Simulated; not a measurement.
# Au2RbPd2, PBE: a self-consistent calculation at fixed positions

Program: an electronic-structure code (development build), plane waves with its own PAW datasets. The cell is a known structure type with other elements put in, at an estimated volume. It was generated, and needn't be a real material.

## Input

Lengths are in Å, energies in eV and positions fractional. Keys for the starting density, mixing and convergence are left out.

```yaml
crystal:
  lattice:
    - [0.0, 4.59204113, 0.0]
    - [4.59204113, 0.0, 0.0]
    - [2.29602106, 2.29602106, -5.26113715]
  atoms:
    - { symbol: Au, position: [0.375, 0.375, 0.25] }
    - { symbol: Au, position: [0.625, 0.625, 0.75] }
    - { symbol: Rb, position: [0.0, 0.0, 0.0] }
    - { symbol: Pd, position: [0.75, 0.25, 0.5] }
    - { symbol: Pd, position: [0.25, 0.75, 0.5] }
kpoints:
  mp_grid: { grid: [4, 4, 4], shift: [0.0, 0.0, 0.5] }
magnetization:
  spin_polarized: false
scf:
  occupations: { method: methfessel_paxton, width: 0.0231 }
  lower_state_search: "off"
hamiltonian:
  pseudopotentials: { kind: paw }
  xc: pbe
basis:
  ecutwfc: 420
```

## Result

- Free energy: -43511.2464 eV per cell, -8702.2493 eV per atom (its zero depends on the PAW datasets)
- Energy extrapolated to zero smearing: -43511.2463 eV per cell
- Valence electrons: 83
- k-points at the start of the run: 11
- Spin: not polarised

Electrons near each atom are the smooth valence density's integral over a sphere (radii in Å: Au 1.40, Rb 1.40, Pd 1.40). The spheres may overlap, only waves up to 11 Å⁻¹ are summed, and the values aren't ionic charges.

| Atom | Electrons |
|---|---|
| Au 1 | 17.94 |
| Au 2 | 17.94 |
| Rb 3 | 7.50 |
| Pd 4 | 17.25 |
| Pd 5 | 17.25 |

Long-wave Fourier components of the smooth valence density, as its integral over the cell times exp(-iG·r), in electrons:

| h k l | d, Å | Re | Im |
|---|---|---|---|
| 0 0 1 | 5.261 | -24.3 | 0.00 |
| 0 1 0 | 4.209 | -15.0 | 0.00 |
| 1 0 0 | 4.209 | -15.0 | 0.00 |
| 0 1 1 | 4.209 | -15.0 | 0.00 |
| 1 0 1 | 4.209 | -15.0 | 0.00 |
| 1 1 1 | 3.247 | 4.84 | 0.00 |
| 1 -1 0 | 3.247 | 4.84 | 0.00 |
| 0 1 2 | 2.787 | 19.2 | 0.00 |
| 0 1 -1 | 2.787 | 19.2 | 0.00 |
| 1 0 2 | 2.787 | 19.2 | 0.00 |
| 1 0 -1 | 2.787 | 19.2 | 0.00 |
| 1 1 0 | 2.763 | 25.5 | 0.00 |
| 1 1 2 | 2.763 | 25.5 | 0.00 |
| 1 -1 1 | 2.763 | 25.5 | 0.00 |

This state isn't known to be the ground state.
